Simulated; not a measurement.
# Sr2Br2H2, r2SCAN: a self-consistent calculation at fixed positions

Program: an electronic-structure code (development build), plane waves with its own PAW datasets. The cell is a crystal's, with a point defect. It was generated, and needn't be a real material.

## Input

Lengths are in Å, energies in eV and positions fractional. Keys for the starting density, mixing and convergence are left out.

```yaml
crystal:
  lattice:
    - [4.260218, -0.018725, -0.025445]
    - [-0.018725, 4.286867, -0.002913]
    - [-0.043604, -0.004992, 7.268367]
  atoms:
    - { symbol: Sr, position: [0.99429, 0.476158, 0.165207] }
    - { symbol: Sr, position: [0.490924, 0.004394, 0.841722] }
    - { symbol: Br, position: [0.001633, 0.988156, 0.994685] }
    - { symbol: H, position: [0.497397, 0.527364, 0.989542] }
    - { symbol: Br, position: [0.9976, 0.492176, 0.692105] }
    - { symbol: H, position: [0.496088, 0.019705, 0.301851] }
kpoints:
  mp_grid: { grid: [4, 4, 3], shift: [0.5, 0.5, 0.0] }
magnetization:
  spin_polarized: false
scf:
  occupations: { method: fermi_dirac, width: 0.0104 }
  lower_state_search: "off"
hamiltonian:
  pseudopotentials: { kind: paw }
  xc: r2scan
basis:
  ecutwfc: 500
```

## Result

- Free energy: -12730.6114 eV per cell, -2121.7686 eV per atom (its zero depends on the PAW datasets)
- Energy extrapolated to zero smearing: -12730.6114 eV per cell
- Valence electrons: 36
- k-points at the start of the run: 24
- Spin: not polarised

Electrons near each atom are the smooth valence density's integral over a sphere (radii in Å: Sr 1.40, Br 1.40, H 0.66). The spheres may overlap, only waves up to 11 Å⁻¹ are summed, and the values aren't ionic charges.

| Atom | Electrons |
|---|---|
| Sr 1 | 8.26 |
| Sr 2 | 8.40 |
| Br 3 | 6.80 |
| H 4 | 0.68 |
| Br 5 | 6.18 |
| H 6 | 0.57 |

Long-wave Fourier components of the smooth valence density, as the integral over the cell of the density times exp(-iG·r), in electrons:

| h k l | d, Å | Re | Im |
|---|---|---|---|
| 0 0 1 | 7.268 | 13.4 | 4.77 |
| 0 1 0 | 4.287 | 0.13 | -1.01 |
| 1 0 0 | 4.260 | 7.19 | -0.15 |
| 0 1 -1 | 3.695 | 4.98 | -5.09 |
| 1 0 -1 | 3.695 | 1.36 | 4.87 |
| 0 1 1 | 3.690 | 3.87 | 5.16 |
| 1 0 1 | 3.656 | 2.09 | -5.12 |
| 0 0 2 | 3.634 | -3.76 | -1.42 |
| 1 -1 0 | 3.035 | -9.27 | 0.02 |
| 1 1 0 | 3.009 | -9.13 | -1.03 |
| 1 -1 -1 | 2.808 | -0.54 | 1.44 |
| 1 -1 1 | 2.793 | 0.51 | -1.44 |
| 1 1 -1 | 2.789 | 0.35 | 1.07 |
| 1 0 -2 | 2.781 | -0.20 | 9.66 |

This state isn't known to be the ground state.
